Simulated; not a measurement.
# Bi2Te2S, BLYP: a self-consistent calculation at fixed positions

Program: an electronic-structure code (development build), plane waves with its own PAW datasets. The cell is disordered. It was generated, and needn't be a real material.

## Input

Lengths are in Å, energies in eV and positions fractional. Keys for the starting density, mixing and convergence are left out.

```yaml
crystal:
  lattice:
    - [6.30763, -0.538226, 0.684874]
    - [-0.401328, 5.050934, -1.16505]
    - [0.844336, 0.058296, 5.722207]
  atoms:
    - { symbol: Bi, position: [0.842298, 0.574349, 0.727176] }
    - { symbol: Bi, position: [0.498526, 0.855144, 0.546176] }
    - { symbol: Te, position: [0.092945, 0.054981, 0.41878] }
    - { symbol: Te, position: [0.787743, 0.17251, 0.097381] }
    - { symbol: S, position: [0.371825, 0.322541, 0.996274] }
kpoints:
  mp_grid: { grid: [3, 4, 3], shift: [0.0, 0.5, 0.5] }
magnetization:
  spin_polarized: false
scf:
  occupations: { method: fermi_dirac }
  lower_state_search: "off"
hamiltonian:
  pseudopotentials: { kind: paw }
  xc: blyp
basis:
  ecutwfc: 420
```

## Result

- Free energy: -39750.2672 eV per cell, -7950.0534 eV per atom (its zero depends on the PAW datasets)
- Energy extrapolated to zero smearing: -39750.2064 eV per cell
- Valence electrons: 68
- k-points at the start of the run: 18
- Spin: not polarised

Electrons near each atom are the smooth valence density's integral over a sphere (radii in Å: Bi 1.40, Te 1.40, S 1.32). The spheres may overlap, only waves up to 11 Å⁻¹ are summed, and the values aren't ionic charges.

| Atom | Electrons |
|---|---|
| Bi 1 | 12.66 |
| Bi 2 | 12.62 |
| Te 3 | 13.97 |
| Te 4 | 13.94 |
| S 5 | 4.99 |

Long-wave Fourier components of the smooth valence density, as its integral over the cell times exp(-iG·r), in electrons:

| h k l | d, Å | Re | Im |
|---|---|---|---|
| 1 0 0 | 6.109 | 5.65 | 12.5 |
| 0 0 1 | 5.502 | -9.13 | 1.23 |
| 0 1 0 | 5.022 | 12.9 | -5.53 |
| 1 0 1 | 4.621 | -5.38 | 7.53 |
| 1 -1 0 | 4.164 | -1.16 | 1.61 |
| 0 1 -1 | 4.110 | 3.10 | -1.02 |
| 1 -1 1 | 3.946 | 3.52 | -1.82 |
| 1 0 -1 | 3.706 | 4.61 | 14.0 |
| 1 1 0 | 3.646 | 1.99 | -14.9 |
| 0 1 1 | 3.407 | -22.9 | -28.4 |
| 2 0 0 | 3.055 | -0.02 | 5.78 |
| 1 1 -1 | 3.046 | 3.88 | 34.0 |
| 1 1 1 | 3.033 | 10.6 | 1.37 |
| 2 0 1 | 2.959 | -25.7 | 14.4 |

This state isn't known to be the ground state.
